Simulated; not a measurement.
# MgIrLiSn, PBE: a self-consistent calculation at fixed positions

Program: an electronic-structure code (development build), plane waves with its own PAW datasets. The cell is a known structure type with other elements put in, then strained and with its atoms displaced. It was generated, and needn't be a real material.

## Input

Lengths are in Å, energies in eV and positions fractional. Keys for the starting density, mixing and convergence are left out.

```yaml
crystal:
  lattice:
    - [-0.038242, 3.136271, 3.146597]
    - [3.13293, 0.000396, 3.107959]
    - [3.136483, 3.101186, -0.003157]
  atoms:
    - { symbol: Mg, position: [0.539832, 0.538722, 0.489263] }
    - { symbol: Ir, position: [0.249268, 0.279222, 0.235441] }
    - { symbol: Li, position: [0.706733, 0.71444, 0.792662] }
    - { symbol: Sn, position: [0.957128, 0.012444, 0.003071] }
kpoints:
  mp_grid: { grid: [5, 5, 5], shift: [0.5, 0.5, 0.0] }
magnetization:
  spin_polarized: false
scf:
  occupations: { method: fermi_dirac }
  lower_state_search: "off"
hamiltonian:
  pseudopotentials: { kind: paw }
  xc: pbe
basis:
  ecutwfc: 420
```

## Result

- Free energy: -20089.1325 eV per cell, -5022.2831 eV per atom (its zero depends on the PAW datasets)
- Energy extrapolated to zero smearing: -20089.1081 eV per cell
- Valence electrons: 44
- k-points at the start of the run: 63
- Spin: not polarised

Electrons near each atom are the smooth valence density's integral over a sphere (radii in Å: Mg 1.40, Ir 1.40, Li 1.40, Sn 1.40). The spheres may overlap, only waves up to 11 Å⁻¹ are summed, and the values aren't ionic charges.

| Atom | Electrons |
|---|---|
| Mg 1 | 9.35 |
| Ir 2 | 16.15 |
| Li 3 | 3.11 |
| Sn 4 | 12.54 |

Long-wave Fourier components of the smooth valence density, as its integral over the cell times exp(-iG·r), in electrons:

| h k l | d, Å | Re | Im |
|---|---|---|---|
| 1 0 0 | 3.662 | 1.13 | -5.40 |
| 0 0 1 | 3.607 | 3.36 | -10.4 |
| 1 1 1 | 3.603 | 3.75 | 14.4 |
| 0 1 0 | 3.602 | -0.73 | -8.38 |
| 0 1 1 | 3.154 | 3.25 | -1.06 |
| 1 1 0 | 3.128 | 2.76 | -0.90 |
| 1 0 1 | 3.118 | 3.03 | -0.24 |
| 1 0 -1 | 2.236 | 19.7 | 0.01 |
| 1 -1 0 | 2.229 | 19.9 | 3.32 |
| 2 1 1 | 2.221 | 18.2 | -1.09 |
| 1 2 1 | 2.206 | 18.5 | -4.34 |
| 1 1 2 | 2.205 | 19.8 | -1.28 |
| 0 1 -1 | 2.196 | 19.3 | -3.26 |
| 1 -1 -1 | 1.913 | -1.03 | 5.95 |

This state isn't known to be the ground state.
